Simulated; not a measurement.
# Cd6Sn2N2, PBE: a self-consistent calculation at fixed positions

Program: an electronic-structure code (development build), plane waves with its own PAW datasets. The cell is a known structure type with other elements put in, at an estimated volume. It was generated, and needn't be a real material.

## Input

Lengths are in Å, energies in eV and positions fractional. Keys for the starting density, mixing and convergence are left out.

```yaml
crystal:
  lattice:
    - [6.411674, 0.0, 0.0]
    - [0.0, 6.411674, 0.0]
    - [0.0, 0.0, 4.785793]
  atoms:
    - { symbol: Cd, position: [0.2041, 0.7041, 0.0655] }
    - { symbol: Cd, position: [0.7041, 0.7959, 0.9345] }
    - { symbol: Cd, position: [0.7959, 0.2959, 0.0655] }
    - { symbol: Cd, position: [0.2959, 0.2041, 0.9345] }
    - { symbol: Sn, position: [0.0, 0.5, 0.548] }
    - { symbol: Sn, position: [0.5, 0.0, 0.452] }
    - { symbol: Cd, position: [0.0, 0.0, 0.5] }
    - { symbol: Cd, position: [0.5, 0.5, 0.5] }
    - { symbol: "N", position: [0.0, 0.0, 0.0] }
    - { symbol: "N", position: [0.5, 0.5, 0.0] }
kpoints:
  mp_grid: { grid: [3, 3, 4], shift: [0.5, 0.5, 0.5] }
magnetization:
  spin_polarized: false
scf:
  occupations: { method: fermi_dirac }
  lower_state_search: "off"
hamiltonian:
  pseudopotentials: { kind: paw }
  xc: pbe
basis:
  ecutwfc: 420
```

## Result

- Free energy: -62338.6547 eV per cell, -6233.8655 eV per atom (its zero depends on the PAW datasets)
- Energy extrapolated to zero smearing: -62338.5641 eV per cell
- Valence electrons: 158
- k-points at the start of the run: 6
- Spin: not polarised

Electrons near each atom are the smooth valence density's integral over a sphere (radii in Å: Cd 1.40, Sn 1.40, N 1.02). The spheres may overlap, only waves up to 11 Å⁻¹ are summed, and the values aren't ionic charges.

| Atom | Electrons |
|---|---|
| Cd 1 | 18.75 |
| Cd 2 | 18.75 |
| Cd 3 | 18.75 |
| Cd 4 | 18.75 |
| Sn 5 | 12.24 |
| Sn 6 | 12.24 |
| Cd 7 | 18.70 |
| Cd 8 | 18.70 |
| N 9 | 4.65 |
| N 10 | 4.65 |

Long-wave Fourier components of the smooth valence density, as its integral over the cell times exp(-iG·r), in electrons:

| h k l | d, Å | Re | Im |
|---|---|---|---|
| 0 0 1 | 4.786 | 15.7 | 0.00 |
| 1 1 0 | 4.534 | 14.7 | 0.00 |
| 1 -1 0 | 4.534 | 14.7 | 0.00 |
| 0 1 1 | 3.835 | 0.00 | 1.22 |
| 0 1 -1 | 3.835 | 0.00 | -1.22 |
| 1 0 1 | 3.835 | 0.00 | -1.22 |
| 1 0 -1 | 3.835 | 0.00 | 1.22 |
| 1 1 1 | 3.291 | -8.65 | -21.0 |
| 1 1 -1 | 3.291 | -8.65 | 21.0 |
| 1 -1 1 | 3.291 | -8.65 | 21.0 |
| 1 -1 -1 | 3.291 | -8.65 | -21.0 |
| 0 2 0 | 3.206 | 5.48 | 0.00 |
| 2 0 0 | 3.206 | 5.48 | 0.00 |
| 1 2 0 | 2.867 | -27.3 | 0.00 |

This state isn't known to be the ground state.
